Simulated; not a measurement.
# Se4Ge8, a composed functional: a self-consistent calculation at fixed positions

Program: an electronic-structure code (development build), plane waves with its own PAW datasets. The cell is disordered. It was generated, and needn't be a real material.

## Input

Lengths are in Å, energies in eV and positions fractional. Keys for the starting density, mixing and convergence are left out.

```yaml
crystal:
  lattice:
    - [6.184418, 0.240086, -0.080967]
    - [-0.022998, 6.291222, 0.356957]
    - [-0.615949, 1.638324, 6.620066]
  atoms:
    - { symbol: Se, position: [0.553947, 0.447086, 0.235025] }
    - { symbol: Se, position: [0.926409, 0.788504, 0.787263] }
    - { symbol: Se, position: [0.447939, 0.017361, 0.274264] }
    - { symbol: Se, position: [0.798777, 0.81426, 0.156062] }
    - { symbol: Ge, position: [0.321269, 0.542399, 0.852575] }
    - { symbol: Ge, position: [0.622216, 0.611774, 0.56583] }
    - { symbol: Ge, position: [0.153003, 0.725944, 0.450277] }
    - { symbol: Ge, position: [0.68842, 0.255896, 0.940261] }
    - { symbol: Ge, position: [0.09646, 0.454875, 0.195913] }
    - { symbol: Ge, position: [0.009945, 0.323474, 0.675496] }
    - { symbol: Ge, position: [0.310494, 0.972781, 0.889795] }
    - { symbol: Ge, position: [0.870664, 0.097242, 0.398409] }
kpoints:
  mp_grid: { grid: [3, 3, 3], shift: [0.5, 0.0, 0.0] }
magnetization:
  spin_polarized: false
scf:
  occupations: { method: gaussian, width: 0.0468 }
  lower_state_search: "off"
hamiltonian:
  pseudopotentials: { kind: paw }
  xc: { exchange: b88, correlation: pbe }
basis:
  ecutwfc: 420
```

## Result

- Free energy: -56357.4807 eV per cell, -4696.4567 eV per atom (its zero depends on the PAW datasets)
- Energy extrapolated to zero smearing: -56357.4721 eV per cell
- Valence electrons: 176
- k-points at the start of the run: 14
- Spin: not polarised

Electrons near each atom are the smooth valence density's integral over a sphere (radii in Å: Se 1.40, Ge 1.40). The spheres may overlap, only waves up to 11 Å⁻¹ are summed, and the values aren't ionic charges.

| Atom | Electrons |
|---|---|
| Se 1 | 14.95 |
| Se 2 | 14.91 |
| Se 3 | 14.95 |
| Se 4 | 14.95 |
| Ge 5 | 12.82 |
| Ge 6 | 12.66 |
| Ge 7 | 12.75 |
| Ge 8 | 12.69 |
| Ge 9 | 12.64 |
| Ge 10 | 12.73 |
| Ge 11 | 12.56 |
| Ge 12 | 12.70 |

Long-wave Fourier components of the smooth valence density, as its integral over the cell times exp(-iG·r), in electrons:

| h k l | d, Å | Re | Im |
|---|---|---|---|
| 0 0 1 | 6.507 | 4.43 | -10.8 |
| 1 0 0 | 6.150 | 4.85 | 8.51 |
| 0 1 0 | 6.010 | -9.20 | 12.3 |
| 0 1 1 | 5.268 | -2.02 | -13.6 |
| 1 0 -1 | 4.732 | -21.5 | -18.2 |
| 1 1 0 | 4.445 | 7.46 | 12.3 |
| 1 0 1 | 4.246 | -2.29 | 13.6 |
| 1 -1 0 | 4.165 | -3.24 | -0.54 |
| 1 -1 -1 | 4.063 | -3.93 | -14.1 |
| 1 1 1 | 3.942 | 1.82 | 23.9 |
| 0 1 -1 | 3.876 | 7.20 | -0.20 |
| 1 1 -1 | 3.448 | -18.5 | 4.81 |
| 0 1 2 | 3.304 | 8.53 | 26.6 |
| 0 0 2 | 3.253 | -26.1 | 16.0 |

This state isn't known to be the ground state.
